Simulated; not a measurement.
# O3Cr, a composed functional: a self-consistent calculation at fixed positions

Program: an electronic-structure code (development build), plane waves with its own PAW datasets. The cell is a crystal's, with a point defect. It was generated, and needn't be a real material.

## Input

Lengths are in Å, energies in eV and positions fractional. Keys for the starting density, mixing and convergence are left out.

```yaml
crystal:
  lattice:
    - [3.806532, -0.016076, -0.025835]
    - [-0.016076, 4.051168, 0.095459]
    - [-0.025835, 0.095459, 4.105862]
  atoms:
    - { symbol: O, position: [0.513803, 0.49608, 0.024658] }
    - { symbol: O, position: [0.01037, 0.49028, 0.537923] }
    - { symbol: O, position: [0.478396, 0.001393, 0.499273] }
    - { symbol: Cr, position: [0.511842, 0.475523, 0.493068], spin: 3.0 }
kpoints:
  mp_grid: { grid: [5, 5, 5], shift: [0.0, 0.0, 0.0] }
magnetization:
  spin_polarized: true
scf:
  occupations: { method: fermi_dirac }
hamiltonian:
  pseudopotentials: { kind: paw }
  xc: { exchange: slater, correlation: lyp }
basis:
  ecutwfc: 420
```

## Result

- Free energy: -4937.6382 eV per cell, -1234.4095 eV per atom (its zero depends on the PAW datasets)
- Energy extrapolated to zero smearing: -4937.5921 eV per cell
- Valence electrons: 32
- k-points at the start of the run: 63
- Spin: collinear
- Total spin moment of the cell: about -0.1 μB

Electrons near each atom are the smooth valence density's integral over a sphere (radii in Å: O 0.95, Cr 1.40). The spheres may overlap, only waves up to 11 Å⁻¹ are summed, and the values aren't ionic charges. The spin moments are the program's own, from other spheres that don't overlap.

| Atom | Electrons | Spin moment, μB |
|---|---|---|
| O 1 | 5.34 | -0.33 |
| O 2 | 5.44 | -0.16 |
| O 3 | 5.35 | -0.30 |
| Cr 4 | 13.90 | 0.62 |

Long-wave Fourier components of the smooth valence density, as its integral over the cell times exp(-iG·r), in electrons:

| h k l | d, Å | Re | Im |
|---|---|---|---|
| 0 0 1 | 4.102 | -15.6 | -0.11 |
| 0 1 0 | 4.048 | -15.5 | -2.13 |
| 1 0 0 | 3.806 | -15.1 | 0.21 |
| 0 1 1 | 2.951 | 4.53 | 1.67 |
| 0 1 -1 | 2.816 | 4.45 | 1.49 |
| 1 0 -1 | 2.808 | 4.53 | -1.53 |
| 1 -1 0 | 2.784 | 4.34 | -2.52 |
| 1 0 1 | 2.772 | 4.79 | 2.53 |
| 1 1 0 | 2.762 | 4.49 | -0.04 |
| 1 -1 -1 | 2.349 | 3.18 | 3.14 |
| 1 1 1 | 2.316 | 2.73 | -2.11 |
| 1 1 -1 | 2.268 | 2.67 | 1.26 |
| 1 -1 1 | 2.260 | 2.52 | -0.25 |
| 0 0 2 | 2.051 | 15.2 | -1.68 |

This state isn't known to be the ground state.
